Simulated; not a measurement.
# Na2P, ωPBEh: a self-consistent calculation at fixed positions

Program: an electronic-structure code (development build), plane waves with its own PAW datasets. The cell is a known structure type with other elements put in, at an estimated volume. It was generated, and needn't be a real material.

## Input

Lengths are in Å, energies in eV and positions fractional. Keys for the starting density, mixing and convergence are left out.

```yaml
crystal:
  lattice:
    - [3.340662, 0.0, 0.0]
    - [1.670331, -2.928957, 0.0]
    - [0.0, 0.0, -14.943436]
  atoms:
    - { symbol: Na, position: [0.267, 0.466, 0.3952] }
    - { symbol: Na, position: [0.267, 0.466, 0.6048] }
    - { symbol: P, position: [0.932, 0.136, 0.5] }
kpoints:
  mp_grid: { grid: [4, 4, 1], shift: [0, 0, 0] }
magnetization:
  spin_polarized: false
scf:
  occupations: { method: fermi_dirac, width: 0.0457 }
hamiltonian:
  pseudopotentials: { kind: paw }
  xc: wpbeh
basis:
  ecutwfc: 420
```

## Result

The hybrid ran on the mesh above. Its free energy and density were then corrected to a 6×6×2 mesh, by adding the change that a PBE run showed between the two meshes.

- Free energy: -3729.2152 eV per cell, -1243.0717 eV per atom (its zero depends on the PAW datasets)
- Valence electrons: 23
- k-points at the start of the run: 7
- Spin: not polarised

Electrons near each atom are the smooth valence density's integral over a sphere (radii in Å: Na 1.40, P 1.39). The spheres may overlap, only waves up to 11 Å⁻¹ are summed, and the values aren't ionic charges.

| Atom | Electrons |
|---|---|
| Na 1 | 8.61 |
| Na 2 | 8.61 |
| P 3 | 4.40 |

Long-wave Fourier components of the smooth valence density, as its integral over the cell times exp(-iG·r), in electrons:

| h k l | d, Å | Re | Im |
|---|---|---|---|
| 0 0 1 | 14.943 | -18.8 | 0.00 |
| 0 0 2 | 7.472 | 8.74 | 0.00 |
| 0 0 3 | 4.981 | 2.36 | 0.00 |
| 0 0 4 | 3.736 | -9.98 | 0.00 |
| 0 0 5 | 2.989 | 11.6 | 0.00 |
| 0 1 0 | 2.929 | -11.7 | -4.15 |
| 1 0 0 | 2.902 | 0.20 | -12.3 |
| 1 1 0 | 2.902 | 0.20 | 12.3 |
| 0 1 1 | 2.874 | 9.01 | 3.47 |
| 0 1 -1 | 2.874 | 9.01 | 3.47 |
| 1 0 1 | 2.849 | -0.40 | 9.57 |
| 1 0 -1 | 2.849 | -0.40 | 9.57 |
| 1 1 1 | 2.849 | -0.40 | -9.57 |
| 1 1 -1 | 2.849 | -0.40 | -9.57 |

This state isn't known to be the ground state.
